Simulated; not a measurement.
# SrGa2Pd, PBE: a self-consistent calculation at fixed positions

Program: an electronic-structure code (development build), plane waves with its own PAW datasets. The cell is a known structure type with other elements put in, then strained and with its atoms displaced. It was generated, and needn't be a real material.

## Input

Lengths are in Å, energies in eV and positions fractional. Keys for the starting density, mixing and convergence are left out.

```yaml
crystal:
  lattice:
    - [-0.063928, 3.31859, 3.29335]
    - [3.280773, -0.114664, 3.344086]
    - [3.156958, 3.24551, 0.009151]
  atoms:
    - { symbol: Sr, position: [0.013866, 0.00708, 0.976596] }
    - { symbol: Ga, position: [0.238026, 0.230723, 0.237119] }
    - { symbol: Ga, position: [0.757544, 0.745695, 0.72386] }
    - { symbol: Pd, position: [0.488006, 0.471591, 0.568738] }
kpoints:
  mp_grid: { grid: [5, 5, 5], shift: [0.5, 0.5, 0.5] }
magnetization:
  spin_polarized: false
scf:
  occupations: { method: fermi_dirac }
  lower_state_search: "off"
hamiltonian:
  pseudopotentials: { kind: paw }
  xc: pbe
basis:
  ecutwfc: 420
```

## Result

- Free energy: -18083.8469 eV per cell, -4520.9617 eV per atom (its zero depends on the PAW datasets)
- Energy extrapolated to zero smearing: -18083.8246 eV per cell
- Valence electrons: 54
- k-points at the start of the run: 63
- Spin: not polarised

Electrons near each atom are the smooth valence density's integral over a sphere (radii in Å: Sr 1.40, Ga 1.40, Pd 1.40). The spheres may overlap, only waves up to 11 Å⁻¹ are summed, and the values aren't ionic charges.

| Atom | Electrons |
|---|---|
| Sr 1 | 8.41 |
| Ga 2 | 12.10 |
| Ga 3 | 12.04 |
| Pd 4 | 17.30 |

Long-wave Fourier components of the smooth valence density, as its integral over the cell times exp(-iG·r), in electrons:

| h k l | d, Å | Re | Im |
|---|---|---|---|
| 0 1 0 | 3.923 | -6.54 | -2.68 |
| 1 0 0 | 3.843 | -6.44 | -1.55 |
| 1 1 1 | 3.745 | -8.77 | 2.22 |
| 0 0 1 | 3.730 | -7.31 | 6.45 |
| 1 0 1 | 3.335 | -1.96 | -6.69 |
| 1 1 0 | 3.314 | -1.63 | 0.79 |
| 0 1 1 | 3.247 | -1.54 | -6.28 |
| 1 -1 0 | 2.395 | 28.4 | -2.05 |
| 0 1 -1 | 2.365 | 26.2 | 3.93 |
| 1 2 1 | 2.340 | 27.0 | 4.26 |
| 2 1 1 | 2.337 | 27.2 | 2.28 |
| 1 0 -1 | 2.299 | 25.9 | 1.98 |
| 1 1 2 | 2.263 | 24.4 | 0.43 |
| 1 -1 1 | 2.048 | -4.45 | 4.12 |

This state isn't known to be the ground state.
